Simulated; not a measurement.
# Bi2K2F12, a composed functional: a self-consistent calculation at fixed positions

Program: an electronic-structure code (development build), plane waves with its own PAW datasets. The cell is strained, with displaced atoms. It was generated, and needn't be a real material.

## Input

Lengths are in Å, energies in eV and positions fractional. Keys for the starting density, mixing and convergence are left out.

```yaml
crystal:
  lattice:
    - [5.250793, 0.027563, 0.010806]
    - [0.027563, 5.235538, -0.03847]
    - [0.020735, -0.073818, 10.09096]
  atoms:
    - { symbol: Bi, position: [0.987723, 0.000561, 0.248395] }
    - { symbol: Bi, position: [0.994262, 0.990428, 0.749574] }
    - { symbol: K, position: [0.509794, 0.512778, 0.992956] }
    - { symbol: K, position: [0.49302, 0.502301, 0.500835] }
    - { symbol: F, position: [0.305773, 0.706389, 0.249091] }
    - { symbol: F, position: [0.707225, 0.71699, 0.755955] }
    - { symbol: F, position: [0.715777, 0.311496, 0.249626] }
    - { symbol: F, position: [0.301233, 0.277713, 0.758909] }
    - { symbol: F, position: [0.270963, 0.1411, 0.105703] }
    - { symbol: F, position: [0.12306, 0.728071, 0.899177] }
    - { symbol: F, position: [0.715309, 0.881856, 0.110593] }
    - { symbol: F, position: [0.874012, 0.274118, 0.885529] }
    - { symbol: F, position: [0.703839, 0.15443, 0.608583] }
    - { symbol: F, position: [0.876179, 0.701212, 0.388667] }
    - { symbol: F, position: [0.288306, 0.862152, 0.618936] }
    - { symbol: F, position: [0.136666, 0.26407, 0.370061] }
kpoints:
  mp_grid: { grid: [4, 4, 2], shift: [0.0, 0.5, 0.0] }
magnetization:
  spin_polarized: false
scf:
  occupations: { method: gaussian, width: 0.0108 }
  lower_state_search: "off"
hamiltonian:
  pseudopotentials: { kind: paw }
  xc: { exchange: rpw86, correlation: none }
basis:
  ecutwfc: 420
```

## Result

- Free energy: -37436.8335 eV per cell, -2339.8021 eV per atom (its zero depends on the PAW datasets)
- Energy extrapolated to zero smearing: -37436.8335 eV per cell
- Valence electrons: 132
- k-points at the start of the run: 16
- Spin: not polarised

Electrons near each atom are the smooth valence density's integral over a sphere (radii in Å: Bi 1.40, K 1.40, F 0.96). The spheres may overlap, only waves up to 11 Å⁻¹ are summed, and the values aren't ionic charges.

| Atom | Electrons |
|---|---|
| Bi 1 | 12.65 |
| Bi 2 | 12.60 |
| K 3 | 7.85 |
| K 4 | 7.86 |
| F 5 | 6.57 |
| F 6 | 6.62 |
| F 7 | 6.60 |
| F 8 | 6.58 |
| F 9 | 6.59 |
| F 10 | 6.61 |
| F 11 | 6.62 |
| F 12 | 6.62 |
| F 13 | 6.58 |
| F 14 | 6.59 |
| F 15 | 6.61 |
| F 16 | 6.66 |

Long-wave Fourier components of the smooth valence density, as its integral over the cell times exp(-iG·r), in electrons:

| h k l | d, Å | Re | Im |
|---|---|---|---|
| 0 0 1 | 10.090 | 1.89 | -0.11 |
| 1 0 0 | 5.250 | 13.3 | 1.22 |
| 0 1 0 | 5.235 | 14.0 | 0.14 |
| 0 0 2 | 5.045 | -26.0 | 1.36 |
| 0 1 -1 | 4.675 | 2.34 | -1.15 |
| 1 0 1 | 4.666 | 1.44 | -1.71 |
| 1 0 -1 | 4.650 | 1.45 | 1.39 |
| 0 1 1 | 4.619 | 0.41 | 1.75 |
| 1 1 0 | 3.727 | 25.7 | -1.06 |
| 1 -1 0 | 3.688 | 25.5 | -0.68 |
| 0 1 -2 | 3.660 | -21.6 | 21.2 |
| 1 0 2 | 3.646 | -21.5 | 19.9 |
| 1 0 -2 | 3.630 | -21.6 | -21.0 |
| 0 1 2 | 3.606 | -21.6 | -18.8 |

This state isn't known to be the ground state.
